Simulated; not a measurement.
# Ru4B6, PBE +U: a self-consistent calculation at fixed positions

Program: an electronic-structure code (development build), plane waves with its own PAW datasets. The cell is strained, with displaced atoms. It was generated, and needn't be a real material.

## Input

Lengths are in Å, energies in eV and positions fractional. Keys for the starting density, mixing and convergence are left out.

```yaml
crystal:
  lattice:
    - [1.456489, 2.449448, -0.001033]
    - [-1.451418, 2.446521, -0.031045]
    - [0.132363, -0.08168, 12.185436]
  atoms:
    - { symbol: Ru, position: [0.378014, 0.339403, 0.126198] }
    - { symbol: Ru, position: [0.667005, 0.70291, 0.629059] }
    - { symbol: Ru, position: [0.37484, 0.339427, 0.353626] }
    - { symbol: Ru, position: [0.695648, 0.630513, 0.851114] }
    - { symbol: B, position: [0.324718, 0.306489, 0.971696] }
    - { symbol: B, position: [0.652763, 0.679703, 0.458865] }
    - { symbol: B, position: [0.335763, 0.308982, 0.526178] }
    - { symbol: B, position: [0.666887, 0.604001, 0.019895] }
    - { symbol: B, position: [0.361831, 0.372914, 0.761323] }
    - { symbol: B, position: [0.594904, 0.74749, 0.2601] }
kpoints:
  mp_grid: { grid: [7, 7, 2], shift: [0.0, 0.0, 0.0] }
magnetization:
  spin_polarized: false
scf:
  occupations: { method: fermi_dirac }
  lower_state_search: "off"
hamiltonian:
  pseudopotentials: { kind: paw }
  xc: pbe
  hubbard:
    projectors: all-electron-ortho-atomic
    sites: [{ species: Ru, l: d, u_eff: 2.44 }]
basis:
  ecutwfc: 420
```

## Result

- Free energy: -24439.5141 eV per cell, -2443.9514 eV per atom (its zero depends on the PAW datasets)
- Energy extrapolated to zero smearing: -24439.4765 eV per cell
- Valence electrons: 82
- k-points at the start of the run: 50
- Spin: not polarised

Electrons near each atom are the smooth valence density's integral over a sphere (radii in Å: Ru 1.40, B 1.15). The spheres may overlap, only waves up to 11 Å⁻¹ are summed, and the values aren't ionic charges.

| Atom | Electrons |
|---|---|
| Ru 1 | 16.10 |
| Ru 2 | 15.96 |
| Ru 3 | 16.46 |
| Ru 4 | 16.33 |
| B 5 | 3.82 |
| B 6 | 3.68 |
| B 7 | 3.67 |
| B 8 | 3.93 |
| B 9 | 3.65 |
| B 10 | 3.55 |

Eigenvalues of the Hubbard occupation matrices (for one spin):

- Ru 1 4d: 0.64 0.70 0.71 0.77 0.80
- Ru 2 4d: 0.63 0.72 0.73 0.75 0.77
- Ru 3 4d: 0.63 0.73 0.74 0.77 0.78
- Ru 4 4d: 0.63 0.73 0.74 0.76 0.78

Long-wave Fourier components of the smooth valence density, as its integral over the cell times exp(-iG·r), in electrons:

| h k l | d, Å | Re | Im |
|---|---|---|---|
| 0 0 1 | 12.183 | 0.09 | 0.23 |
| 0 0 2 | 6.091 | -4.45 | 0.20 |
| 0 0 3 | 4.061 | 0.59 | -1.19 |
| 0 0 4 | 3.046 | -29.2 | -9.63 |
| 1 0 0 | 2.502 | -21.7 | 2.99 |
| 0 1 0 | 2.497 | -18.9 | -0.17 |
| 0 1 -1 | 2.459 | 15.3 | -2.50 |
| 1 0 1 | 2.457 | -16.6 | 2.93 |
| 1 1 0 | 2.448 | -14.6 | 2.44 |
| 1 0 -1 | 2.446 | 17.8 | -4.50 |
| 0 0 5 | 2.437 | 0.63 | -0.54 |
| 0 1 1 | 2.434 | -20.0 | -3.00 |
| 1 1 -1 | 2.406 | -16.7 | 4.26 |
| 1 1 1 | 2.394 | 20.1 | -3.30 |

This state isn't known to be the ground state.
